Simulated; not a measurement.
# Rh3Pt, a composed functional: a self-consistent calculation at fixed positions

Program: an electronic-structure code (development build), plane waves with its own PAW datasets. The cell is a known structure type with other elements put in, at an estimated volume. It was generated, and needn't be a real material.

## Input

Lengths are in Å, energies in eV and positions fractional. Keys for the starting density, mixing and convergence are left out.

```yaml
crystal:
  lattice:
    - [0.0, 3.81497447, 0.0]
    - [3.81497447, 0.0, 0.0]
    - [1.90748774, 1.90748774, -3.84422919]
  atoms:
    - { symbol: Rh, position: [0.5, 0.5, 0.0], spin: 1.0 }
    - { symbol: Rh, position: [0.75, 0.25, 0.5], spin: 1.0 }
    - { symbol: Rh, position: [0.25, 0.75, 0.5], spin: 1.0 }
    - { symbol: Pt, position: [0.0, 0.0, 0.0] }
kpoints:
  mp_grid: { grid: [5, 5, 5], shift: [0, 0, 0] }
magnetization:
  spin_polarized: true
scf:
  occupations: { method: fermi_dirac, width: 0.0168 }
hamiltonian:
  pseudopotentials: { kind: paw }
  xc: { preset: r2scan0, exx: 0.064 }
basis:
  ecutwfc: 500
```

## Result

- Free energy: -31780.3850 eV per cell, -7945.0962 eV per atom (its zero depends on the PAW datasets)
- Energy extrapolated to zero smearing: -31780.3846 eV per cell
- Valence electrons: 69
- k-points at the start of the run: 18
- Spin: collinear
- Total spin moment of the cell: about 0.4 μB

Electrons near each atom are the smooth valence density's integral over a sphere (radii in Å: Rh 1.40, Pt 1.40). The spheres may overlap, only waves up to 11 Å⁻¹ are summed, and the values aren't ionic charges. The spin moments are the program's own, from other spheres that don't overlap.

| Atom | Electrons | Spin moment, μB |
|---|---|---|
| Rh 1 | 16.43 | 0.05 |
| Rh 2 | 16.43 | 0.14 |
| Rh 3 | 16.43 | 0.14 |
| Pt 4 | 17.22 | 0.07 |

Long-wave Fourier components of the smooth valence density, as its integral over the cell times exp(-iG·r), in electrons:

| h k l | d, Å | Re | Im |
|---|---|---|---|
| 0 0 1 | 3.844 | 0.39 | 0.00 |
| 0 1 1 | 3.417 | 0.30 | 0.00 |
| 1 0 1 | 3.417 | 0.30 | 0.00 |
| 0 1 0 | 3.417 | 0.30 | 0.00 |
| 1 0 0 | 3.417 | 0.30 | 0.00 |
| 1 1 1 | 2.698 | 0.04 | 0.00 |
| 1 -1 0 | 2.698 | 0.04 | 0.00 |
| 1 1 0 | 2.208 | 30.4 | 0.00 |
| 1 1 2 | 2.208 | 30.4 | 0.00 |
| 1 -1 1 | 2.208 | 30.4 | 0.00 |
| 1 -1 -1 | 2.208 | 30.4 | 0.00 |
| 0 1 2 | 2.127 | -0.22 | 0.00 |
| 0 1 -1 | 2.127 | -0.22 | 0.00 |
| 1 0 2 | 2.127 | -0.22 | 0.00 |

This state isn't known to be the ground state.
